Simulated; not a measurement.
# Fe2PrSi2, PBE: a self-consistent calculation at fixed positions

Program: an electronic-structure code (development build), plane waves with its own PAW datasets. The cell is a known structure type with other elements put in, then strained and with its atoms displaced. It was generated, and needn't be a real material.

## Input

Lengths are in Å, energies in eV and positions fractional. Keys for the starting density, mixing and convergence are left out.

```yaml
crystal:
  lattice:
    - [0.000888, 4.063157, -0.002206]
    - [4.061774, 0.000888, -0.002603]
    - [2.034714, 2.034889, -5.283225]
  atoms:
    - { symbol: Fe, position: [0.736508, 0.265658, 0.521799] }
    - { symbol: Fe, position: [0.210266, 0.725364, 0.538961] }
    - { symbol: Pr, position: [0.974166, 0.952655, 0.033228] }
    - { symbol: Si, position: [0.391338, 0.351598, 0.278706] }
    - { symbol: Si, position: [0.683427, 0.66106, 0.716604] }
kpoints:
  mp_grid: { grid: [5, 5, 4], shift: [0.5, 0.5, 0.5] }
magnetization:
  spin_polarized: false
scf:
  occupations: { method: fermi_dirac }
  lower_state_search: "off"
hamiltonian:
  pseudopotentials: { kind: paw }
  xc: pbe
basis:
  ecutwfc: 420
```

## Result

- Free energy: -17168.6820 eV per cell, -3433.7364 eV per atom (its zero depends on the PAW datasets)
- Energy extrapolated to zero smearing: -17168.4333 eV per cell
- Valence electrons: 53
- k-points at the start of the run: 50
- Spin: not polarised

Electrons near each atom are the smooth valence density's integral over a sphere (radii in Å: Fe 1.40, Pr 1.40, Si 1.40). The spheres may overlap, only waves up to 11 Å⁻¹ are summed, and the values aren't ionic charges.

| Atom | Electrons |
|---|---|
| Fe 1 | 15.96 |
| Fe 2 | 16.03 |
| Pr 3 | 10.36 |
| Si 4 | 3.50 |
| Si 5 | 3.99 |

Long-wave Fourier components of the smooth valence density, as its integral over the cell times exp(-iG·r), in electrons:

| h k l | d, Å | Re | Im |
|---|---|---|---|
| 0 0 1 | 5.281 | -19.7 | 3.42 |
| 1 0 1 | 3.794 | 4.31 | 0.23 |
| 0 1 1 | 3.793 | 6.66 | 0.43 |
| 1 0 0 | 3.791 | 7.29 | 2.11 |
| 0 1 0 | 3.789 | 1.75 | 2.20 |
| 1 1 1 | 2.873 | -15.3 | 0.65 |
| 1 -1 0 | 2.872 | -15.1 | -4.26 |
| 1 0 2 | 2.662 | 5.15 | -1.32 |
| 0 1 2 | 2.662 | 5.42 | -0.40 |
| 1 0 -1 | 2.659 | 2.77 | 0.27 |
| 0 1 -1 | 2.659 | 9.08 | 2.97 |
| 0 0 2 | 2.640 | 22.2 | -9.72 |
| 1 1 2 | 2.526 | 24.0 | -3.53 |
| 1 -1 -1 | 2.523 | 23.2 | 7.01 |

This state isn't known to be the ground state.
